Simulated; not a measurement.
# Tm2O2Sb2, a composed functional: a self-consistent calculation at fixed positions

Program: an electronic-structure code (development build), plane waves with its own PAW datasets. The cell is a known structure type with other elements put in, at an estimated volume. It was generated, and needn't be a real material.

## Input

Lengths are in Å, energies in eV and positions fractional. Keys for the starting density, mixing and convergence are left out.

```yaml
crystal:
  lattice:
    - [3.647516, 0.0, 0.0]
    - [0.0, 3.647516, 0.0]
    - [0.0, 0.0, 8.600458]
  atoms:
    - { symbol: Tm, position: [0.0, 0.5, 0.125], spin: 2.0 }
    - { symbol: Tm, position: [0.5, 0.0, 0.875], spin: -2.0 }
    - { symbol: O, position: [0.0, 0.0, 0.0] }
    - { symbol: O, position: [0.5, 0.5, 0.0] }
    - { symbol: Sb, position: [0.0, 0.5, 0.68] }
    - { symbol: Sb, position: [0.5, 0.0, 0.32] }
kpoints:
  mp_grid: { grid: [5, 5, 2], shift: [0, 0, 0] }
magnetization:
  spin_polarized: true
scf:
  occupations: { method: fermi_dirac, width: 0.0267 }
hamiltonian:
  pseudopotentials: { kind: paw }
  xc:
    exchange: hjs_pbesol
    correlation: pbesol
    exx: { coeff: 0.335, omega: 0.229 }
basis:
  ecutwfc: 420
```

## Result

- Free energy: -39685.2428 eV per cell, -6614.2071 eV per atom (its zero depends on the PAW datasets)
- Energy extrapolated to zero smearing: -39685.2403 eV per cell
- Valence electrons: 88
- k-points at the start of the run: 12
- Spin: collinear
- Total spin moment of the cell: about 0.0 μB

Electrons near each atom are the smooth valence density's integral over a sphere (radii in Å: Tm 1.40, O 0.95, Sb 1.40). The spheres may overlap, only waves up to 11 Å⁻¹ are summed, and the values aren't ionic charges. The spin moments are the program's own, from other spheres that don't overlap.

| Atom | Electrons | Spin moment, μB |
|---|---|---|
| Tm 1 | 21.23 | 1.98 |
| Tm 2 | 21.23 | -1.98 |
| O 3 | 5.93 | 0.00 |
| O 4 | 5.94 | 0.00 |
| Sb 5 | 13.11 | -0.40 |
| Sb 6 | 13.11 | 0.40 |

Long-wave Fourier components of the smooth valence density, as its integral over the cell times exp(-iG·r), in electrons:

| h k l | d, Å | Re | Im |
|---|---|---|---|
| 0 0 1 | 8.601 | 30.4 | 0.00 |
| 0 0 2 | 4.300 | -3.83 | 0.00 |
| 0 1 0 | 3.647 | 0.04 | 0.00 |
| 1 0 0 | 3.647 | 0.04 | 0.00 |
| 0 1 1 | 3.358 | -0.01 | 6.02 |
| 0 1 -1 | 3.358 | 0.00 | -6.01 |
| 1 0 1 | 3.358 | 0.00 | -6.01 |
| 1 0 -1 | 3.358 | -0.01 | 6.02 |
| 0 0 3 | 2.867 | 4.06 | 0.00 |
| 0 1 2 | 2.782 | -0.02 | 42.6 |
| 0 1 -2 | 2.782 | -0.02 | -42.6 |
| 1 0 2 | 2.782 | -0.02 | -42.6 |
| 1 0 -2 | 2.782 | -0.02 | 42.6 |
| 1 1 0 | 2.579 | -35.3 | 0.00 |

This state isn't known to be the ground state. An open f shell has many self-consistent states, and a run often ends in a higher one.
